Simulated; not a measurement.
# O8Nd, a composed functional: a self-consistent calculation at fixed positions

Program: an electronic-structure code (development build), plane waves with its own PAW datasets. The system is an isolated atom, molecule or cluster in a periodic box.

## Input

Lengths are in Å, energies in eV and positions fractional. Keys for the starting density, mixing and convergence are left out.

```yaml
crystal:
  lattice:
    - [14.973833, 0.0, 0.0]
    - [0.0, 15.732946, 0.0]
    - [0.0, 0.0, 15.781394]
  atoms:
    - { symbol: O, position: [0.551646884, 0.508453679, 0.361725018] }
    - { symbol: O, position: [0.547292008, 0.3628389, 0.463225514] }
    - { symbol: O, position: [0.618766636, 0.594370882, 0.492127631] }
    - { symbol: O, position: [0.614483612, 0.453761917, 0.59146294] }
    - { symbol: O, position: [0.45065309, 0.6371611, 0.540241197] }
    - { symbol: O, position: [0.387330392, 0.543160923, 0.412440707] }
    - { symbol: Nd, position: [0.500902074, 0.501612954, 0.503163687], spin: 3 }
    - { symbol: O, position: [0.450114944, 0.495752391, 0.638274982] }
    - { symbol: O, position: [0.381233364, 0.403357825, 0.509870356] }
kpoints:
  mp_grid: { grid: [1, 1, 1], shift: [0.0, 0.0, 0.0] }
magnetization:
  spin_polarized: true
scf:
  occupations: { method: fermi_dirac }
hamiltonian:
  pseudopotentials: { kind: paw }
  xc: { exchange: r2scan, correlation: pbe }
basis:
  ecutwfc: 500
```

## Result

- Free energy: -11863.4447 eV per cell, -1318.1605 eV per atom (its zero depends on the PAW datasets)
- Energy extrapolated to zero smearing: -11863.4313 eV per cell
- Valence electrons: 62
- k-points at the start of the run: 1
- Spin: collinear
- Total spin moment of the cell: about -10.0 μB

Electrons near each atom are the smooth valence density's integral over a sphere (radii in Å: O 0.95, Nd 1.40). The spheres may overlap, only waves up to 11 Å⁻¹ are summed, and the values aren't ionic charges. The spin moments are the program's own, from other spheres that don't overlap.

| Atom | Electrons | Spin moment, μB |
|---|---|---|
| O 1 | 5.20 | -1.51 |
| O 2 | 5.18 | -1.57 |
| O 3 | 5.21 | -1.48 |
| O 4 | 5.20 | -1.51 |
| O 5 | 5.19 | -1.53 |
| O 6 | 5.20 | -1.50 |
| Nd 7 | 11.67 | 2.57 |
| O 8 | 5.24 | -1.42 |
| O 9 | 5.18 | -1.56 |

Long-wave Fourier components of the smooth valence density, as its integral over the cell times exp(-iG·r), in electrons:

| h k l | d, Å | Re | Im |
|---|---|---|---|
| 0 0 1 | 15.781 | -54.4 | 0.59 |
| 0 1 0 | 15.733 | -54.2 | 0.13 |
| 1 0 0 | 14.974 | -53.5 | 0.12 |
| 0 1 1 | 11.142 | 47.3 | -0.59 |
| 0 1 -1 | 11.142 | 46.7 | 0.42 |
| 1 0 1 | 10.862 | 46.9 | -0.56 |
| 1 0 -1 | 10.862 | 46.9 | 0.46 |
| 1 1 0 | 10.847 | 47.0 | -0.30 |
| 1 -1 0 | 10.847 | 46.6 | 0.01 |
| 1 1 1 | 8.939 | -40.0 | 0.74 |
| 1 1 -1 | 8.939 | -40.7 | -0.38 |
| 1 -1 1 | 8.939 | -40.6 | 0.30 |
| 1 -1 -1 | 8.939 | -40.8 | -0.34 |
| 0 0 2 | 7.891 | 36.5 | -0.97 |

This state isn't known to be the ground state.
